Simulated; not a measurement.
# W2Cl8Se2, r2SCAN with spin-orbit coupling: a self-consistent calculation at fixed positions

Program: an electronic-structure code (development build), plane waves with its own PAW datasets. The cell is a known structure type with other elements put in, at an estimated volume. It was generated, and needn't be a real material.

## Input

Lengths are in Å, energies in eV and positions fractional. Keys for the starting density, mixing and convergence are left out.

```yaml
crystal:
  lattice:
    - [8.279364, 0.0, 0.0]
    - [-2.207344, 5.679116, 0.0]
    - [-1.710252, -0.141363, 6.708115]
  atoms:
    - { symbol: W, position: [0.7827, 0.1353, 0.2467] }
    - { symbol: W, position: [0.2173, 0.8647, 0.7533] }
    - { symbol: Cl, position: [0.5299, 0.0807, 0.2646] }
    - { symbol: Cl, position: [0.4701, 0.9193, 0.7354] }
    - { symbol: Cl, position: [0.0823, 0.1162, 0.3475] }
    - { symbol: Cl, position: [0.9177, 0.8838, 0.6525] }
    - { symbol: Se, position: [0.7067, 0.3079, 0.9685] }
    - { symbol: Se, position: [0.2933, 0.6921, 0.0315] }
    - { symbol: Cl, position: [0.7135, 0.4502, 0.4478] }
    - { symbol: Cl, position: [0.2865, 0.5498, 0.5522] }
    - { symbol: Cl, position: [0.8963, 0.7507, 0.1564] }
    - { symbol: Cl, position: [0.1037, 0.2493, 0.8436] }
kpoints:
  mp_grid: { grid: [3, 3, 3], shift: [0.0, 0.0, 0.5] }
magnetization:
  noncollinear: true
  spin_orbit: true
scf:
  occupations: { method: fermi_dirac }
hamiltonian:
  pseudopotentials: { kind: paw_fr }
  xc: r2scan
basis:
  ecutwfc: 500
```

## Result

- Free energy: -40357.4275 eV per cell, -3363.1190 eV per atom (its zero depends on the PAW datasets)
- Energy extrapolated to zero smearing: -40357.3120 eV per cell
- Valence electrons: 116
- k-points at the start of the run: 14
- Spin: spinor wavefunctions, with every site's spin moment under 0.01 μB

Electrons near each atom are the smooth valence density's integral over a sphere (radii in Å: W 1.40, Cl 1.28, Se 1.40). The spheres may overlap, only waves up to 11 Å⁻¹ are summed, and the values aren't ionic charges.

| Atom | Electrons |
|---|---|
| W 1 | 12.68 |
| W 2 | 12.68 |
| Cl 3 | 6.56 |
| Cl 4 | 6.56 |
| Cl 5 | 6.24 |
| Cl 6 | 6.24 |
| Se 7 | 15.17 |
| Se 8 | 15.17 |
| Cl 9 | 6.16 |
| Cl 10 | 6.16 |
| Cl 11 | 6.14 |
| Cl 12 | 6.14 |

Long-wave Fourier components of the smooth valence density, as the integral over the cell of the density times exp(-iG·r), in electrons:

| h k l | d, Å | Re | Im |
|---|---|---|---|
| 1 0 0 | 7.495 | 2.90 | 0.00 |
| 0 0 1 | 6.708 | 16.4 | 0.00 |
| 1 0 -1 | 5.721 | -28.1 | 0.00 |
| 0 1 0 | 5.678 | 12.2 | 0.00 |
| 1 -1 0 | 5.585 | -29.6 | 0.00 |
| 1 -1 -1 | 4.667 | -29.6 | 0.00 |
| 1 0 1 | 4.495 | 16.7 | 0.00 |
| 0 1 -1 | 4.380 | 8.42 | 0.00 |
| 0 1 1 | 4.290 | -17.3 | 0.00 |
| 1 -1 1 | 3.995 | -13.5 | 0.00 |
| 1 1 0 | 3.905 | 35.9 | 0.00 |
| 2 -1 0 | 3.816 | 38.8 | 0.00 |
| 2 0 0 | 3.747 | -30.2 | 0.00 |
| 2 -1 -1 | 3.699 | 16.5 | 0.00 |

A later search on this cell and these settings reached a state 12 meV per atom lower, so the state above isn't the ground state.
